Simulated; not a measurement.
# Cl2O8Cu4As2, r2SCAN: a self-consistent calculation at fixed positions

Program: an electronic-structure code (development build), plane waves with its own PAW datasets. The cell is strained, with displaced atoms. It was generated, and needn't be a real material.

## Input

Lengths are in Å, energies in eV and positions fractional. Keys for the starting density, mixing and convergence are left out.

```yaml
crystal:
  lattice:
    - [6.712003, -0.033528, -0.024307]
    - [-0.032123, 6.449409, 0.008137]
    - [-0.111447, 0.006556, 4.761799]
  atoms:
    - { symbol: Cl, position: [0.243956, 0.247197, 0.846387] }
    - { symbol: Cl, position: [0.752616, 0.748574, 0.146951] }
    - { symbol: O, position: [0.198328, 0.541922, 0.302638] }
    - { symbol: O, position: [0.800487, 0.041667, 0.693488] }
    - { symbol: O, position: [0.797043, 0.454811, 0.691049] }
    - { symbol: O, position: [0.205571, 0.95253, 0.299583] }
    - { symbol: Cu, position: [0.998775, 0.997746, 0.991057] }
    - { symbol: Cu, position: [0.008788, 0.495455, 0.997359] }
    - { symbol: O, position: [0.443115, 0.748783, 0.675719] }
    - { symbol: O, position: [0.550579, 0.250687, 0.322046] }
    - { symbol: O, position: [0.065367, 0.749615, 0.757454] }
    - { symbol: O, position: [0.94037, 0.248285, 0.229387] }
    - { symbol: Cu, position: [0.274099, 0.250187, 0.348674] }
    - { symbol: Cu, position: [0.723235, 0.751864, 0.637626] }
    - { symbol: As, position: [0.247018, 0.745664, 0.507596] }
    - { symbol: As, position: [0.759982, 0.241838, 0.492301] }
kpoints:
  mp_grid: { grid: [3, 3, 4], shift: [0.5, 0.0, 0.0] }
magnetization:
  spin_polarized: false
scf:
  occupations: { method: fermi_dirac }
  lower_state_search: "off"
hamiltonian:
  pseudopotentials: { kind: paw }
  xc: r2scan
basis:
  ecutwfc: 500
```

## Result

- Free energy: -42962.5105 eV per cell, -2685.1569 eV per atom (its zero depends on the PAW datasets)
- Energy extrapolated to zero smearing: -42962.3165 eV per cell
- Valence electrons: 168
- k-points at the start of the run: 19
- Spin: not polarised

Electrons near each atom are the smooth valence density's integral over a sphere (radii in Å: Cl 1.28, O 0.95, Cu 1.40, As 1.40). The spheres may overlap, only waves up to 11 Å⁻¹ are summed, and the values aren't ionic charges.

| Atom | Electrons |
|---|---|
| Cl 1 | 6.36 |
| Cl 2 | 6.34 |
| O 3 | 5.88 |
| O 4 | 5.92 |
| O 5 | 5.83 |
| O 6 | 5.84 |
| Cu 7 | 18.93 |
| Cu 8 | 18.93 |
| O 9 | 6.03 |
| O 10 | 5.90 |
| O 11 | 5.81 |
| O 12 | 5.78 |
| Cu 13 | 18.97 |
| Cu 14 | 18.91 |
| As 15 | 17.53 |
| As 16 | 17.14 |

Long-wave Fourier components of the smooth valence density, as its integral over the cell times exp(-iG·r), in electrons:

| h k l | d, Å | Re | Im |
|---|---|---|---|
| 1 0 0 | 6.709 | 37.6 | -1.32 |
| 0 1 0 | 6.449 | 0.51 | -0.14 |
| 0 0 1 | 4.761 | -16.2 | 0.30 |
| 1 -1 0 | 4.673 | 6.03 | 3.17 |
| 1 1 0 | 4.627 | -5.98 | 0.91 |
| 1 0 -1 | 3.933 | 64.6 | -2.95 |
| 0 1 1 | 3.835 | -32.6 | -0.75 |
| 1 0 1 | 3.834 | 9.51 | -0.54 |
| 0 1 -1 | 3.826 | 32.3 | -2.37 |
| 1 -1 -1 | 3.370 | 14.9 | -0.14 |
| 2 0 0 | 3.355 | -28.7 | -1.07 |
| 1 1 -1 | 3.346 | -14.4 | -1.63 |
| 1 -1 1 | 3.301 | 4.79 | -0.35 |
| 1 1 1 | 3.291 | -4.98 | 1.91 |

This state isn't known to be the ground state.
